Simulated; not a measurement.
# HgLa, r2SCAN: a self-consistent calculation at fixed positions

Program: an electronic-structure code (development build), plane waves with its own PAW datasets. The cell matches entry 1523850 of the Crystallography Open Database, at 1.066 times its volume per atom.

## Input

Lengths are in Å, energies in eV and positions fractional. Keys for the starting density, mixing and convergence are left out.

```yaml
crystal:
  lattice:
    - [3.919192, 0.0, 0.0]
    - [0.0, 3.919192, 0.0]
    - [0.0, 0.0, 3.919192]
  atoms:
    - { symbol: Hg, position: [0.0, 0.0, 0.0] }
    - { symbol: La, position: [0.5, 0.5, 0.5] }
kpoints:
  mp_grid: { grid: [5, 5, 5], shift: [0.5, 0.5, 0.5] }
magnetization:
  spin_polarized: false
scf:
  occupations: { method: fermi_dirac }
  lower_state_search: "off"
hamiltonian:
  pseudopotentials: { kind: paw }
  xc: r2scan
basis:
  ecutwfc: 500
```

## Result

- Free energy: -20093.6693 eV per cell, -10046.8346 eV per atom (its zero depends on the PAW datasets)
- Energy extrapolated to zero smearing: -20093.6189 eV per cell
- Valence electrons: 31
- k-points at the start of the run: 10
- Spin: not polarised

Electrons near each atom are the smooth valence density's integral over a sphere (radii in Å: Hg 1.40, La 1.40). The spheres may overlap, only waves up to 11 Å⁻¹ are summed, and the values aren't ionic charges.

| Atom | Electrons |
|---|---|
| Hg 1 | 18.67 |
| La 2 | 8.15 |

Long-wave Fourier components of the smooth valence density, as its integral over the cell times exp(-iG·r), in electrons:

| h k l | d, Å | Re | Im |
|---|---|---|---|
| 0 0 1 | 3.919 | 9.34 | 0.00 |
| 0 1 0 | 3.919 | 9.34 | 0.00 |
| 1 0 0 | 3.919 | 9.34 | 0.00 |
| 0 1 1 | 2.771 | 15.0 | 0.00 |
| 0 1 -1 | 2.771 | 15.0 | 0.00 |
| 1 0 1 | 2.771 | 15.0 | 0.00 |
| 1 0 -1 | 2.771 | 15.0 | 0.00 |
| 1 1 0 | 2.771 | 15.0 | 0.00 |
| 1 -1 0 | 2.771 | 15.0 | 0.00 |
| 1 1 1 | 2.263 | 6.94 | 0.00 |
| 1 1 -1 | 2.263 | 6.94 | 0.00 |
| 1 -1 1 | 2.263 | 6.94 | 0.00 |
| 1 -1 -1 | 2.263 | 6.94 | 0.00 |
| 0 0 2 | 1.960 | 8.77 | 0.00 |

This state isn't known to be the ground state.
